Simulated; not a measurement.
# Tm3In3Ag6, PBE: a self-consistent calculation at fixed positions

Program: an electronic-structure code (development build), plane waves with its own PAW datasets. The cell is a slab in vacuum. It was generated, and needn't be a real material.

## Input

Lengths are in Å, energies in eV and positions fractional. Keys for the starting density, mixing and convergence are left out.

```yaml
crystal:
  lattice:
    - [4.907176, 0.0, 0.0]
    - [-0.03014, 4.941043, 0.0]
    - [0.0, 0.0, 20.153098]
  atoms:
    - { symbol: Tm, position: [0.119653, 0.860687, 0.043506] }
    - { symbol: Tm, position: [0.601407, 0.385577, 0.21517] }
    - { symbol: Tm, position: [0.119073, 0.881081, 0.392011] }
    - { symbol: In, position: [0.620605, 0.364824, 0.042753] }
    - { symbol: In, position: [0.102618, 0.897512, 0.216234] }
    - { symbol: In, position: [0.620617, 0.35915, 0.388181] }
    - { symbol: Ag, position: [0.593584, 0.875324, 0.132314] }
    - { symbol: Ag, position: [0.1119, 0.388729, 0.299233] }
    - { symbol: Ag, position: [0.591184, 0.868145, 0.474225] }
    - { symbol: Ag, position: [0.121499, 0.389549, 0.131032] }
    - { symbol: Ag, position: [0.599733, 0.897753, 0.303119] }
    - { symbol: Ag, position: [0.096255, 0.378316, 0.469782] }
kpoints:
  mp_grid: { grid: [4, 4, 1], shift: [0.0, 0.5, 0.0] }
magnetization:
  spin_polarized: false
scf:
  occupations: { method: fermi_dirac }
  lower_state_search: "off"
hamiltonian:
  pseudopotentials: { kind: paw }
  xc: pbe
basis:
  ecutwfc: 420
```

## Result

- Free energy: -101072.0375 eV per cell, -8422.6698 eV per atom (its zero depends on the PAW datasets)
- Energy extrapolated to zero smearing: -101071.3893 eV per cell
- Valence electrons: 222
- k-points at the start of the run: 8
- Spin: not polarised

Electrons near each atom are the smooth valence density's integral over a sphere (radii in Å: Tm 1.40, In 1.40, Ag 1.40). The spheres may overlap, only waves up to 11 Å⁻¹ are summed, and the values aren't ionic charges.

| Atom | Electrons |
|---|---|
| Tm 1 | 20.83 |
| Tm 2 | 20.93 |
| Tm 3 | 20.91 |
| In 4 | 11.39 |
| In 5 | 11.47 |
| In 6 | 11.44 |
| Ag 7 | 18.11 |
| Ag 8 | 18.09 |
| Ag 9 | 17.96 |
| Ag 10 | 18.11 |
| Ag 11 | 18.11 |
| Ag 12 | 17.97 |

Long-wave Fourier components of the smooth valence density, as the integral over the cell of the density times exp(-iG·r), in electrons:

| h k l | d, Å | Re | Im |
|---|---|---|---|
| 0 0 1 | 20.153 | -9.08 | -137 |
| 0 0 2 | 10.076 | 6.84 | -0.48 |
| 0 0 3 | 6.718 | -11.1 | -45.4 |
| 0 0 4 | 5.038 | 7.39 | 2.99 |
| 0 1 0 | 4.941 | 5.70 | 6.69 |
| 1 0 0 | 4.907 | 3.05 | -10.4 |
| 0 1 1 | 4.799 | -4.11 | 1.57 |
| 0 1 -1 | 4.799 | -1.34 | 0.48 |
| 1 0 1 | 4.768 | -3.99 | 2.03 |
| 1 0 -1 | 4.768 | 2.19 | -3.72 |
| 0 1 2 | 4.436 | 8.85 | 22.6 |
| 0 1 -2 | 4.436 | 14.0 | 6.51 |
| 1 0 2 | 4.412 | 17.2 | -3.12 |
| 1 0 -2 | 4.412 | 10.2 | -17.8 |

This state isn't known to be the ground state. Spin polarisation was switched off, and a magnetic state may lie much lower.
